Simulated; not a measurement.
# Co4B3P3, r2SCAN: a self-consistent calculation at fixed positions

Program: an electronic-structure code (development build), plane waves with its own PAW datasets. The cell is a stack of two films. It was generated, and needn't be a real material.

## Input

Lengths are in Å, energies in eV and positions fractional. Keys for the starting density, mixing and convergence are left out.

```yaml
crystal:
  lattice:
    - [3.099706, -0.041482, 0.10062]
    - [1.517583, -2.735734, 0.053319]
    - [0.425139, -0.02579, 13.296055]
  atoms:
    - { symbol: Co, position: [0.370887, 0.847005, 0.05212] }
    - { symbol: Co, position: [0.641511, 0.216322, 0.240039] }
    - { symbol: Co, position: [0.039636, 0.472253, 0.129079] }
    - { symbol: Co, position: [0.328854, 0.848457, 0.334767] }
    - { symbol: B, position: [0.723376, 0.136283, 0.487138] }
    - { symbol: B, position: [0.997423, 0.504843, 0.662114] }
    - { symbol: B, position: [0.292167, 0.814859, 0.876627] }
    - { symbol: P, position: [0.965807, 0.524618, 0.544394] }
    - { symbol: P, position: [0.296187, 0.850693, 0.713811] }
    - { symbol: P, position: [0.646362, 0.141456, 0.909862] }
kpoints:
  mp_grid: { grid: [7, 7, 2], shift: [0.0, 0.0, 0.5] }
magnetization:
  spin_polarized: false
scf:
  occupations: { method: fermi_dirac }
  lower_state_search: "off"
hamiltonian:
  pseudopotentials: { kind: paw }
  xc: r2scan
basis:
  ecutwfc: 500
```

## Result

- Free energy: -23265.8557 eV per cell, -2326.5856 eV per atom (its zero depends on the PAW datasets)
- Energy extrapolated to zero smearing: -23265.6774 eV per cell
- Valence electrons: 92
- k-points at the start of the run: 49
- Spin: not polarised

Electrons near each atom are the smooth valence density's integral over a sphere (radii in Å: Co 1.39, B 1.15, P 1.39). The spheres may overlap, only waves up to 11 Å⁻¹ are summed, and the values aren't ionic charges.

| Atom | Electrons |
|---|---|
| Co 1 | 17.59 |
| Co 2 | 17.25 |
| Co 3 | 17.74 |
| Co 4 | 16.79 |
| B 5 | 3.11 |
| B 6 | 3.96 |
| B 7 | 3.54 |
| P 8 | 5.83 |
| P 9 | 5.21 |
| P 10 | 5.45 |

Long-wave Fourier components of the smooth valence density, as its integral over the cell times exp(-iG·r), in electrons:

| h k l | d, Å | Re | Im |
|---|---|---|---|
| 0 0 1 | 13.275 | 15.9 | -35.8 |
| 0 0 2 | 6.638 | -8.72 | -13.2 |
| 0 0 3 | 4.425 | 6.97 | -3.51 |
| 0 0 4 | 3.319 | -4.17 | -16.2 |
| 0 1 0 | 2.715 | 4.79 | 6.30 |
| 1 1 0 | 2.691 | 3.33 | -11.8 |
| 1 0 0 | 2.688 | -8.84 | -12.7 |
| 1 1 1 | 2.667 | -8.21 | -8.49 |
| 1 0 1 | 2.663 | -3.29 | 1.64 |
| 0 1 1 | 2.661 | -5.83 | 0.41 |
| 0 1 -1 | 2.659 | 0.23 | 4.60 |
| 0 0 5 | 2.655 | -15.0 | -3.42 |
| 1 1 -1 | 2.608 | -3.95 | -0.42 |
| 1 0 -1 | 2.607 | 3.23 | -12.3 |

This state isn't known to be the ground state.
